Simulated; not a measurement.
# CaSb2O6, r2SCAN: a self-consistent calculation at fixed positions

Program: an electronic-structure code (development build), plane waves with its own PAW datasets. The cell is strained, with displaced atoms. It was generated, and needn't be a real material.

## Input

Lengths are in Å, energies in eV and positions fractional. Keys for the starting density, mixing and convergence are left out.

```yaml
crystal:
  lattice:
    - [5.132207, -0.05316, 0.022374]
    - [-2.612141, 4.389923, 0.011627]
    - [0.021441, 0.025246, 5.233421]
  atoms:
    - { symbol: Ca, position: [0.966261, 0.988107, 0.010222] }
    - { symbol: Sb, position: [0.345849, 0.674674, 0.518056] }
    - { symbol: Sb, position: [0.671122, 0.310923, 0.506984] }
    - { symbol: O, position: [0.429368, 0.009207, 0.274507] }
    - { symbol: O, position: [0.019229, 0.382884, 0.290999] }
    - { symbol: O, position: [0.609735, 0.594507, 0.293155] }
    - { symbol: O, position: [0.007234, 0.606937, 0.692074] }
    - { symbol: O, position: [0.669576, 0.999175, 0.697768] }
    - { symbol: O, position: [0.350704, 0.359745, 0.755997] }
kpoints:
  mp_grid: { grid: [4, 4, 4], shift: [0.5, 0.5, 0.0] }
magnetization:
  spin_polarized: false
scf:
  occupations: { method: cold, width: 0.0193 }
  lower_state_search: "off"
hamiltonian:
  pseudopotentials: { kind: paw }
  xc: r2scan
basis:
  ecutwfc: 500
```

## Result

- Free energy: -18232.2667 eV per cell, -2025.8074 eV per atom (its zero depends on the PAW datasets)
- Energy extrapolated to zero smearing: -18232.2667 eV per cell
- Valence electrons: 76
- k-points at the start of the run: 32
- Spin: not polarised

Electrons near each atom are the smooth valence density's integral over a sphere (radii in Å: Ca 1.40, Sb 1.40, O 0.95). The spheres may overlap, only waves up to 11 Å⁻¹ are summed, and the values aren't ionic charges.

| Atom | Electrons |
|---|---|
| Ca 1 | 8.43 |
| Sb 2 | 14.43 |
| Sb 3 | 14.45 |
| O 4 | 5.86 |
| O 5 | 5.85 |
| O 6 | 5.82 |
| O 7 | 5.97 |
| O 8 | 5.94 |
| O 9 | 5.71 |

Long-wave Fourier components of the smooth valence density, as the integral over the cell of the density times exp(-iG·r), in electrons:

| h k l | d, Å | Re | Im |
|---|---|---|---|
| 0 0 1 | 5.233 | -23.3 | 1.07 |
| 1 -1 0 | 4.464 | -9.57 | 5.09 |
| 1 0 0 | 4.383 | -8.47 | 2.68 |
| 0 1 0 | 4.362 | -7.35 | -1.62 |
| 1 -1 1 | 3.400 | 17.7 | -0.52 |
| 1 -1 -1 | 3.392 | 20.5 | -1.42 |
| 1 0 1 | 3.381 | 16.2 | 0.43 |
| 0 1 1 | 3.368 | 14.3 | -0.71 |
| 1 0 -1 | 3.340 | 14.0 | -2.61 |
| 0 1 -1 | 3.334 | 15.1 | 0.24 |
| 0 0 2 | 2.616 | -1.03 | -2.60 |
| 2 -1 0 | 2.566 | 9.19 | -0.18 |
| 1 -2 0 | 2.553 | 9.13 | 0.47 |
| 1 1 0 | 2.508 | 7.69 | 3.62 |

This state isn't known to be the ground state.
